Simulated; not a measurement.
# Mg4Pd4Eu4, a composed functional: a self-consistent calculation at fixed positions

Program: an electronic-structure code (development build), plane waves with its own PAW datasets. The cell is disordered. It was generated, and needn't be a real material.

## Input

Lengths are in Å, energies in eV and positions fractional. Keys for the starting density, mixing and convergence are left out.

```yaml
crystal:
  lattice:
    - [6.897603, 1.190715, -0.604226]
    - [-1.118814, 7.580255, 0.362834]
    - [0.19931, -0.680786, 5.582457]
  atoms:
    - { symbol: Mg, position: [0.035528, 0.815384, 0.788062] }
    - { symbol: Mg, position: [0.819112, 0.018673, 0.514492] }
    - { symbol: Mg, position: [0.698616, 0.873125, 0.018605] }
    - { symbol: Mg, position: [0.508341, 0.564282, 0.939604] }
    - { symbol: Pd, position: [0.168856, 0.11117, 0.047756] }
    - { symbol: Pd, position: [0.710813, 0.686261, 0.601777] }
    - { symbol: Pd, position: [0.383285, 0.910549, 0.75091] }
    - { symbol: Pd, position: [0.374043, 0.595791, 0.472029] }
    - { symbol: Eu, position: [0.086111, 0.419671, 0.742265] }
    - { symbol: Eu, position: [0.001193, 0.660017, 0.252004] }
    - { symbol: Eu, position: [0.44421, 0.21279, 0.470448] }
    - { symbol: Eu, position: [0.766515, 0.259699, 0.073411] }
kpoints:
  mp_grid: { grid: [3, 3, 3], shift: [0.5, 0.0, 0.0] }
magnetization:
  spin_polarized: false
scf:
  occupations: { method: fermi_dirac }
  lower_state_search: "off"
hamiltonian:
  pseudopotentials: { kind: paw }
  xc:
    exchange: { pbe: { weight: 1.0, kappa: 1.176, mu: 0.1528 } }
    correlation: pbesol
basis:
  ecutwfc: 420
```

## Result

- Free energy: -70188.1049 eV per cell, -5849.0087 eV per atom (its zero depends on the PAW datasets)
- Energy extrapolated to zero smearing: -70186.3508 eV per cell
- Valence electrons: 180
- k-points at the start of the run: 14
- Spin: not polarised

Electrons near each atom are the smooth valence density's integral over a sphere (radii in Å: Mg 1.40, Pd 1.40, Eu 1.40). The spheres may overlap, only waves up to 11 Å⁻¹ are summed, and the values aren't ionic charges.

| Atom | Electrons |
|---|---|
| Mg 1 | 9.22 |
| Mg 2 | 9.00 |
| Mg 3 | 9.12 |
| Mg 4 | 8.96 |
| Pd 5 | 17.15 |
| Pd 6 | 17.33 |
| Pd 7 | 17.24 |
| Pd 8 | 17.29 |
| Eu 9 | 14.81 |
| Eu 10 | 14.86 |
| Eu 11 | 14.77 |
| Eu 12 | 14.81 |

Long-wave Fourier components of the smooth valence density, as its integral over the cell times exp(-iG·r), in electrons:

| h k l | d, Å | Re | Im |
|---|---|---|---|
| 0 1 0 | 7.647 | -1.31 | 16.3 |
| 1 0 0 | 7.007 | -3.86 | -3.87 |
| 0 0 1 | 5.597 | -4.88 | 20.6 |
| 1 1 0 | 5.205 | -9.59 | -1.12 |
| 1 -1 0 | 5.129 | 7.47 | 2.55 |
| 0 1 -1 | 4.691 | 32.5 | -19.6 |
| 1 0 -1 | 4.530 | 11.5 | 10.9 |
| 0 1 1 | 4.360 | -0.49 | -11.6 |
| 1 0 1 | 4.231 | 28.1 | -5.48 |
| 1 1 -1 | 4.026 | -13.5 | -12.6 |
| 0 2 0 | 3.823 | -9.31 | -22.1 |
| 1 -1 1 | 3.782 | -14.2 | -5.05 |
| 1 -1 -1 | 3.780 | 6.26 | -4.30 |
| 1 1 1 | 3.628 | 25.5 | -36.8 |

This state isn't known to be the ground state.
